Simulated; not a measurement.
# NaS2Cr, PBE: a self-consistent calculation at fixed positions

Program: an electronic-structure code (development build), plane waves with its own PAW datasets. The cell is a slab in vacuum. It was generated, and needn't be a real material.

## Input

Lengths are in Å, energies in eV and positions fractional. Keys for the starting density, mixing and convergence are left out.

```yaml
crystal:
  lattice:
    - [3.522711, 0.0, 0.0]
    - [1.875531, 6.301468, 0.0]
    - [0.0, 0.0, 12.130371]
  atoms:
    - { symbol: Na, position: [0.340411, 0.48745, 0.089809] }
    - { symbol: S, position: [0.620819, 0.788275, 0.033564] }
    - { symbol: S, position: [0.984777, 0.174531, 0.134638] }
    - { symbol: Cr, position: [0.618788, 0.930721, 0.212857] }
kpoints:
  mp_grid: { grid: [5, 3, 1], shift: [0.5, 0.0, 0.0] }
magnetization:
  spin_polarized: false
scf:
  occupations: { method: fermi_dirac }
  lower_state_search: "off"
hamiltonian:
  pseudopotentials: { kind: paw }
  xc: pbe
basis:
  ecutwfc: 420
```

## Result

- Free energy: -6666.3223 eV per cell, -1666.5806 eV per atom (its zero depends on the PAW datasets)
- Energy extrapolated to zero smearing: -6666.1915 eV per cell
- Valence electrons: 35
- k-points at the start of the run: 8
- Spin: not polarised

Electrons near each atom are the smooth valence density's integral over a sphere (radii in Å: Na 1.40, S 1.32, Cr 1.40). The spheres may overlap, only waves up to 11 Å⁻¹ are summed, and the values aren't ionic charges.

| Atom | Electrons |
|---|---|
| Na 1 | 8.37 |
| S 2 | 5.13 |
| S 3 | 5.17 |
| Cr 4 | 12.91 |

Long-wave Fourier components of the smooth valence density, as the integral over the cell of the density times exp(-iG·r), in electrons:

| h k l | d, Å | Re | Im |
|---|---|---|---|
| 0 0 1 | 12.130 | 20.0 | -23.3 |
| 0 1 0 | 6.301 | 6.76 | 4.99 |
| 0 0 2 | 6.065 | -3.64 | -20.0 |
| 0 1 1 | 5.592 | 0.82 | -5.84 |
| 0 1 -1 | 5.592 | -3.80 | 10.8 |
| 0 1 2 | 4.370 | -11.9 | -0.35 |
| 0 1 -2 | 4.370 | -11.3 | -0.12 |
| 0 0 3 | 4.043 | -8.21 | -3.55 |
| 1 1 0 | 3.408 | -7.12 | 4.72 |
| 0 1 3 | 3.403 | -9.06 | 14.8 |
| 0 1 -3 | 3.403 | -2.37 | -10.6 |
| 1 0 0 | 3.376 | -10.1 | 3.37 |
| 1 1 1 | 3.281 | 2.97 | 9.17 |
| 1 1 -1 | 3.281 | -4.71 | -4.05 |

This state isn't known to be the ground state. Spin polarisation was switched off, and a magnetic state may lie much lower.
